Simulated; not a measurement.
# H3CaNi, PBE: a self-consistent calculation at fixed positions

Program: an electronic-structure code (development build), plane waves with its own PAW datasets. The cell matches entry 1528847 of the Crystallography Open Database, at 1.006 times its volume per atom.

## Input

Lengths are in Å, energies in eV and positions fractional. Keys for the starting density, mixing and convergence are left out.

```yaml
crystal:
  lattice:
    - [3.557457, 0.0, 0.0]
    - [0.0, 3.557457, 0.0]
    - [0.0, 0.0, 3.557457]
  atoms:
    - { symbol: H, position: [0.5, 0.0, 0.0] }
    - { symbol: H, position: [0.0, 0.5, 0.0] }
    - { symbol: H, position: [0.0, 0.0, 0.5] }
    - { symbol: Ca, position: [0.5, 0.5, 0.5] }
    - { symbol: Ni, position: [0.0, 0.0, 0.0] }
kpoints:
  mp_grid: { grid: [5, 5, 5], shift: [0.0, 0.0, 0.0] }
magnetization:
  spin_polarized: false
scf:
  occupations: { method: fermi_dirac }
  lower_state_search: "off"
hamiltonian:
  pseudopotentials: { kind: paw }
  xc: pbe
basis:
  ecutwfc: 420
```

## Result

- Free energy: -7706.4154 eV per cell, -1541.2831 eV per atom (its zero depends on the PAW datasets)
- Energy extrapolated to zero smearing: -7706.3849 eV per cell
- Valence electrons: 31
- k-points at the start of the run: 10
- Spin: not polarised

Electrons near each atom are the smooth valence density's integral over a sphere (radii in Å: H 0.66, Ca 1.40, Ni 1.38). The spheres may overlap, only waves up to 11 Å⁻¹ are summed, and the values aren't ionic charges.

| Atom | Electrons |
|---|---|
| H 1 | 0.68 |
| H 2 | 0.68 |
| H 3 | 0.68 |
| Ca 4 | 8.58 |
| Ni 5 | 17.91 |

Long-wave Fourier components of the smooth valence density, as its integral over the cell times exp(-iG·r), in electrons:

| h k l | d, Å | Re | Im |
|---|---|---|---|
| 0 0 1 | 3.558 | 9.04 | 0.00 |
| 0 1 0 | 3.558 | 9.04 | 0.00 |
| 1 0 0 | 3.558 | 9.04 | 0.00 |
| 0 1 1 | 2.515 | 16.5 | 0.00 |
| 0 1 -1 | 2.515 | 16.5 | 0.00 |
| 1 0 1 | 2.515 | 16.5 | 0.00 |
| 1 0 -1 | 2.515 | 16.5 | 0.00 |
| 1 1 0 | 2.515 | 16.5 | 0.00 |
| 1 -1 0 | 2.515 | 16.5 | 0.00 |
| 1 1 1 | 2.054 | 5.56 | 0.00 |
| 1 1 -1 | 2.054 | 5.56 | 0.00 |
| 1 -1 1 | 2.054 | 5.56 | 0.00 |
| 1 -1 -1 | 2.054 | 5.56 | 0.00 |
| 0 0 2 | 1.779 | 13.4 | 0.00 |

This state isn't known to be the ground state.
